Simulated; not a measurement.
# Er4As4Te4, PBE: a self-consistent calculation at fixed positions

Program: an electronic-structure code (development build), plane waves with its own PAW datasets. The cell is strained, with displaced atoms. It was generated, and needn't be a real material.

## Input

Lengths are in Å, energies in eV and positions fractional. Keys for the starting density, mixing and convergence are left out.

```yaml
crystal:
  lattice:
    - [7.406063, -0.054071, -0.16774]
    - [-0.029097, 3.965477, 0.002318]
    - [-0.219707, 0.005643, 9.639652]
  atoms:
    - { symbol: Er, position: [0.255028, 0.259725, 0.354277] }
    - { symbol: Er, position: [0.304595, 0.712038, 0.843507] }
    - { symbol: Er, position: [0.711384, 0.290178, 0.165059] }
    - { symbol: Er, position: [0.791834, 0.638247, 0.677061] }
    - { symbol: As, position: [0.090832, 0.255929, 0.031536] }
    - { symbol: As, position: [0.402728, 0.77061, 0.5343] }
    - { symbol: As, position: [0.577971, 0.219573, 0.440808] }
    - { symbol: As, position: [0.925635, 0.783164, 0.951802] }
    - { symbol: Te, position: [0.066723, 0.263757, 0.66617] }
    - { symbol: Te, position: [0.412126, 0.742222, 0.132109] }
    - { symbol: Te, position: [0.600351, 0.25064, 0.847755] }
    - { symbol: Te, position: [0.878724, 0.778541, 0.368353] }
kpoints:
  mp_grid: { grid: [3, 5, 2], shift: [0.5, 0.5, 0.0] }
magnetization:
  spin_polarized: false
scf:
  occupations: { method: fermi_dirac }
  lower_state_search: "off"
hamiltonian:
  pseudopotentials: { kind: paw }
  xc: pbe
basis:
  ecutwfc: 420
```

## Result

- Free energy: -95697.4981 eV per cell, -7974.7915 eV per atom (its zero depends on the PAW datasets)
- Energy extrapolated to zero smearing: -95696.4308 eV per cell
- Valence electrons: 212
- k-points at the start of the run: 16
- Spin: not polarised

Electrons near each atom are the smooth valence density's integral over a sphere (radii in Å: Er 1.40, As 1.40, Te 1.40). The spheres may overlap, only waves up to 11 Å⁻¹ are summed, and the values aren't ionic charges.

| Atom | Electrons |
|---|---|
| Er 1 | 20.13 |
| Er 2 | 20.11 |
| Er 3 | 20.08 |
| Er 4 | 20.27 |
| As 5 | 14.13 |
| As 6 | 14.14 |
| As 7 | 14.23 |
| As 8 | 14.17 |
| Te 9 | 14.31 |
| Te 10 | 14.29 |
| Te 11 | 14.34 |
| Te 12 | 14.18 |

Long-wave Fourier components of the smooth valence density, as its integral over the cell times exp(-iG·r), in electrons:

| h k l | d, Å | Re | Im |
|---|---|---|---|
| 0 0 1 | 9.632 | 1.68 | 4.03 |
| 1 0 0 | 7.400 | -6.93 | 2.26 |
| 1 0 -1 | 6.001 | 9.06 | -10.5 |
| 1 0 1 | 5.743 | 8.69 | 9.37 |
| 0 0 2 | 4.816 | -1.78 | 10.5 |
| 1 0 -2 | 4.123 | -21.1 | -4.73 |
| 0 1 0 | 3.965 | -14.1 | -4.17 |
| 1 0 2 | 3.955 | 23.0 | -17.5 |
| 2 0 0 | 3.700 | -19.7 | 14.3 |
| 0 1 1 | 3.667 | -30.0 | -6.68 |
| 0 1 -1 | 3.666 | 26.5 | 13.3 |
| 1 -1 0 | 3.516 | -3.54 | -6.61 |
| 2 0 -1 | 3.508 | 5.55 | -14.7 |
| 1 1 0 | 3.474 | 2.04 | -5.35 |

This state isn't known to be the ground state.
